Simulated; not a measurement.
# CsAsF6, PBE: a self-consistent calculation at fixed positions

Program: an electronic-structure code (development build), plane waves with its own PAW datasets. The cell is a known structure type with other elements put in, at an estimated volume. It was generated, and needn't be a real material.

## Input

Lengths are in Å, energies in eV and positions fractional. Keys for the starting density, mixing and convergence are left out.

```yaml
crystal:
  lattice:
    - [3.690361, 2.130626, 2.435468]
    - [-3.690361, 2.130626, 2.435468]
    - [0.0, -4.261262, 2.435468]
  atoms:
    - { symbol: Cs, position: [0.5, 0.50001, 0.5] }
    - { symbol: As, position: [0.0, 0.0, 0.0] }
    - { symbol: F, position: [0.2673, 0.2254, 0.9216] }
    - { symbol: F, position: [0.9216, 0.2673, 0.2254] }
    - { symbol: F, position: [0.2254, 0.9216, 0.2673] }
    - { symbol: F, position: [0.7327, 0.7746, 0.0784] }
    - { symbol: F, position: [0.0784, 0.7327, 0.7746] }
    - { symbol: F, position: [0.7746, 0.0784, 0.7327] }
kpoints:
  mp_grid: { grid: [4, 4, 4], shift: [0.0, 0.0, 0.0] }
magnetization:
  spin_polarized: false
scf:
  occupations: { method: fermi_dirac, width: 0.0124 }
  lower_state_search: "off"
hamiltonian:
  pseudopotentials: { kind: paw }
  xc: pbe
basis:
  ecutwfc: 420
```

## Result

- Free energy: -15379.2185 eV per cell, -1922.4023 eV per atom (its zero depends on the PAW datasets)
- Energy extrapolated to zero smearing: -15379.2185 eV per cell
- Valence electrons: 66
- k-points at the start of the run: 14
- Spin: not polarised

Electrons near each atom are the smooth valence density's integral over a sphere (radii in Å: Cs 1.40, As 1.40, F 0.96). The spheres may overlap, only waves up to 11 Å⁻¹ are summed, and the values aren't ionic charges.

| Atom | Electrons |
|---|---|
| Cs 1 | 6.74 |
| As 2 | 17.86 |
| F 3 | 6.79 |
| F 4 | 6.79 |
| F 5 | 6.79 |
| F 6 | 6.79 |
| F 7 | 6.79 |
| F 8 | 6.79 |

Long-wave Fourier components of the smooth valence density, as its integral over the cell times exp(-iG·r), in electrons:

| h k l | d, Å | Re | Im |
|---|---|---|---|
| 1 0 0 | 4.811 | 18.3 | 0.00 |
| 0 0 1 | 4.811 | 18.3 | 0.00 |
| 0 1 0 | 4.811 | 18.3 | 0.00 |
| 0 1 -1 | 3.690 | 15.9 | 0.00 |
| 1 0 -1 | 3.690 | 15.9 | 0.00 |
| 1 -1 0 | 3.690 | 15.9 | 0.00 |
| 0 1 1 | 3.172 | 13.1 | 0.00 |
| 1 0 1 | 3.172 | 13.1 | 0.00 |
| 1 1 0 | 3.172 | 13.1 | 0.00 |
| 1 1 -1 | 2.928 | 15.2 | 0.00 |
| 1 -1 1 | 2.928 | 15.2 | 0.00 |
| 1 -1 -1 | 2.928 | 15.2 | 0.00 |
| 1 1 1 | 2.436 | -17.9 | 0.00 |
| 2 0 0 | 2.405 | -3.04 | 0.00 |

This state isn't known to be the ground state.
